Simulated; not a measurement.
# Cd31Zn, r2SCAN: a self-consistent calculation at fixed positions

Program: an electronic-structure code (development build), plane waves with its own PAW datasets. The cell is a crystal's, with a point defect. It was generated, and needn't be a real material.

## Input

Lengths are in Å, energies in eV and positions fractional. Keys for the starting density, mixing and convergence are left out.

```yaml
crystal:
  lattice:
    - [-0.17579, 5.299176, -5.62878]
    - [-6.213432, 5.54631, 5.669895]
    - [9.229864, 5.21838, 0.208302]
  atoms:
    - { symbol: Cd, position: [0.846401, 0.092613, 0.403134] }
    - { symbol: Cd, position: [0.095647, 0.347998, 0.400684] }
    - { symbol: Cd, position: [0.359752, 0.597978, 0.393889] }
    - { symbol: Cd, position: [0.582315, 0.829458, 0.380557] }
    - { symbol: Cd, position: [0.965582, 0.20233, 0.635376] }
    - { symbol: Cd, position: [0.217075, 0.454437, 0.644488] }
    - { symbol: Cd, position: [0.476443, 0.716552, 0.646245] }
    - { symbol: Cd, position: [0.71468, 0.976622, 0.653705] }
    - { symbol: Cd, position: [0.830735, 0.088551, 0.899511] }
    - { symbol: Cd, position: [0.104088, 0.348205, 0.897634] }
    - { symbol: Cd, position: [0.34394, 0.594555, 0.899958] }
    - { symbol: Cd, position: [0.579577, 0.843144, 0.885349] }
    - { symbol: Cd, position: [0.956132, 0.215386, 0.158201] }
    - { symbol: Cd, position: [0.235621, 0.470725, 0.146734] }
    - { symbol: Cd, position: [0.46596, 0.724453, 0.154873] }
    - { symbol: Zn, position: [0.709617, 0.970903, 0.156025] }
    - { symbol: Cd, position: [0.283116, 0.027237, 0.859862] }
    - { symbol: Cd, position: [0.527908, 0.276768, 0.865189] }
    - { symbol: Cd, position: [0.776424, 0.536825, 0.859431] }
    - { symbol: Cd, position: [0.047412, 0.775757, 0.853861] }
    - { symbol: Cd, position: [0.411169, 0.149005, 0.107602] }
    - { symbol: Cd, position: [0.660526, 0.392782, 0.101608] }
    - { symbol: Cd, position: [0.899617, 0.658913, 0.09573] }
    - { symbol: Cd, position: [0.156895, 0.904296, 0.108181] }
    - { symbol: Cd, position: [0.281921, 0.03794, 0.35596] }
    - { symbol: Cd, position: [0.533884, 0.279968, 0.354291] }
    - { symbol: Cd, position: [0.777638, 0.525708, 0.356418] }
    - { symbol: Cd, position: [0.034581, 0.77843, 0.355242] }
    - { symbol: Cd, position: [0.407006, 0.163605, 0.606852] }
    - { symbol: Cd, position: [0.66208, 0.393068, 0.614838] }
    - { symbol: Cd, position: [0.894784, 0.65067, 0.613115] }
    - { symbol: Cd, position: [0.146385, 0.908763, 0.611252] }
kpoints:
  mp_grid: { grid: [3, 2, 2], shift: [0.0, 0.0, 0.5] }
magnetization:
  spin_polarized: false
scf:
  occupations: { method: fermi_dirac }
  lower_state_search: "off"
hamiltonian:
  pseudopotentials: { kind: paw }
  xc: r2scan
basis:
  ecutwfc: 500
```

## Result

- Free energy: -259637.2440 eV per cell, -8113.6639 eV per atom (its zero depends on the PAW datasets)
- Energy extrapolated to zero smearing: -259637.0859 eV per cell
- Valence electrons: 632
- k-points at the start of the run: 6
- Spin: not polarised

Electrons near each atom are the smooth valence density's integral over a sphere (radii in Å: Cd 1.40, Zn 1.40). The spheres may overlap, only waves up to 11 Å⁻¹ are summed, and the values aren't ionic charges.

| Atom | Electrons |
|---|---|
| Cd 1 | 18.68 |
| Cd 2 | 18.67 |
| Cd 3 | 18.69 |
| Cd 4 | 18.70 |
| Cd 5 | 18.70 |
| Cd 6 | 18.67 |
| Cd 7 | 18.68 |
| Cd 8 | 18.69 |
| Cd 9 | 18.66 |
| Cd 10 | 18.65 |
| Cd 11 | 18.68 |
| Cd 12 | 18.69 |
| Cd 13 | 18.66 |
| Cd 14 | 18.67 |
| Cd 15 | 18.71 |
| Zn 16 | 10.96 |
| Cd 17 | 18.68 |
| Cd 18 | 18.69 |
| Cd 19 | 18.68 |
| Cd 20 | 18.67 |
| Cd 21 | 18.69 |
| Cd 22 | 18.68 |
| Cd 23 | 18.67 |
| Cd 24 | 18.67 |
| Cd 25 | 18.68 |
| Cd 26 | 18.68 |
| Cd 27 | 18.66 |
| Cd 28 | 18.65 |
| Cd 29 | 18.67 |
| Cd 30 | 18.68 |
| Cd 31 | 18.67 |
| Cd 32 | 18.65 |

Long-wave Fourier components of the smooth valence density, as its integral over the cell times exp(-iG·r), in electrons:

| h k l | d, Å | Re | Im |
|---|---|---|---|
| 0 0 1 | 9.754 | -3.38 | 5.23 |
| 0 1 0 | 9.723 | -4.58 | -3.79 |
| 0 1 -1 | 8.014 | -2.79 | -0.88 |
| 1 0 0 | 7.354 | -8.35 | -5.81 |
| 1 0 1 | 7.002 | -11.4 | -4.01 |
| 0 1 1 | 6.131 | -4.79 | 9.91 |
| 1 -1 1 | 6.059 | -9.97 | -8.84 |
| 1 1 0 | 6.054 | 8.21 | -7.02 |
| 1 -1 0 | 5.693 | -3.03 | -6.83 |
| 1 1 1 | 5.368 | -9.45 | -2.89 |
| 1 0 -1 | 5.157 | 1.00 | -7.82 |
| 1 1 -1 | 4.946 | 9.28 | 10.2 |
| 0 1 -2 | 4.904 | 4.08 | -10.4 |
| 0 2 -1 | 4.892 | 2.37 | -7.92 |

This state isn't known to be the ground state.
